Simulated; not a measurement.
# PCuLa, r2SCAN: a self-consistent calculation at fixed positions

Program: an electronic-structure code (development build), plane waves with its own PAW datasets. The cell is a known structure type with other elements put in, at an estimated volume. It was generated, and needn't be a real material.

## Input

Lengths are in Å, energies in eV and positions fractional. Keys for the starting density, mixing and convergence are left out.

```yaml
crystal:
  lattice:
    - [2.076789, 3.597104, 0.0]
    - [-2.076789, 3.597104, 0.0]
    - [0.0, 0.0, 6.734942]
  atoms:
    - { symbol: P, position: [0.3333, 0.3334, 0.226] }
    - { symbol: Cu, position: [0.3333, 0.3334, 0.631] }
    - { symbol: La, position: [0.0, 0.0, 0.0] }
kpoints:
  mp_grid: { grid: [5, 5, 3], shift: [0.0, 0.0, 0.0] }
magnetization:
  spin_polarized: false
scf:
  occupations: { method: tetrahedron }
  lower_state_search: "off"
hamiltonian:
  pseudopotentials: { kind: paw }
  xc: r2scan
basis:
  ecutwfc: 500
```

## Result

- Free energy: -13654.6465 eV per cell, -4551.5488 eV per atom (its zero depends on the PAW datasets)
- Valence electrons: 35
- k-points at the start of the run: 24
- Spin: not polarised

Electrons near each atom are the smooth valence density's integral over a sphere (radii in Å: P 1.39, Cu 1.40, La 1.40). The spheres may overlap, only waves up to 11 Å⁻¹ are summed, and the values aren't ionic charges.

| Atom | Electrons |
|---|---|
| P 1 | 4.40 |
| Cu 2 | 18.07 |
| La 3 | 8.20 |

Long-wave Fourier components of the smooth valence density, as its integral over the cell times exp(-iG·r), in electrons:

| h k l | d, Å | Re | Im |
|---|---|---|---|
| 0 0 1 | 6.735 | -2.93 | 8.85 |
| 0 1 0 | 3.597 | -3.93 | -15.8 |
| 1 0 0 | 3.597 | -3.92 | -15.8 |
| 1 1 0 | 3.597 | -3.92 | 15.8 |
| 0 0 2 | 3.368 | 1.36 | -16.1 |
| 0 1 1 | 3.173 | 17.1 | 3.85 |
| 0 1 -1 | 3.173 | 1.42 | 12.9 |
| 1 0 1 | 3.173 | 17.1 | 3.86 |
| 1 0 -1 | 3.173 | 1.41 | 12.9 |
| 1 1 1 | 3.173 | 1.41 | -12.9 |
| 1 1 -1 | 3.173 | 17.1 | -3.86 |
| 0 1 2 | 2.458 | -7.97 | 8.44 |
| 0 1 -2 | 2.458 | 15.4 | -5.17 |
| 1 0 2 | 2.458 | -7.98 | 8.43 |

This state isn't known to be the ground state.
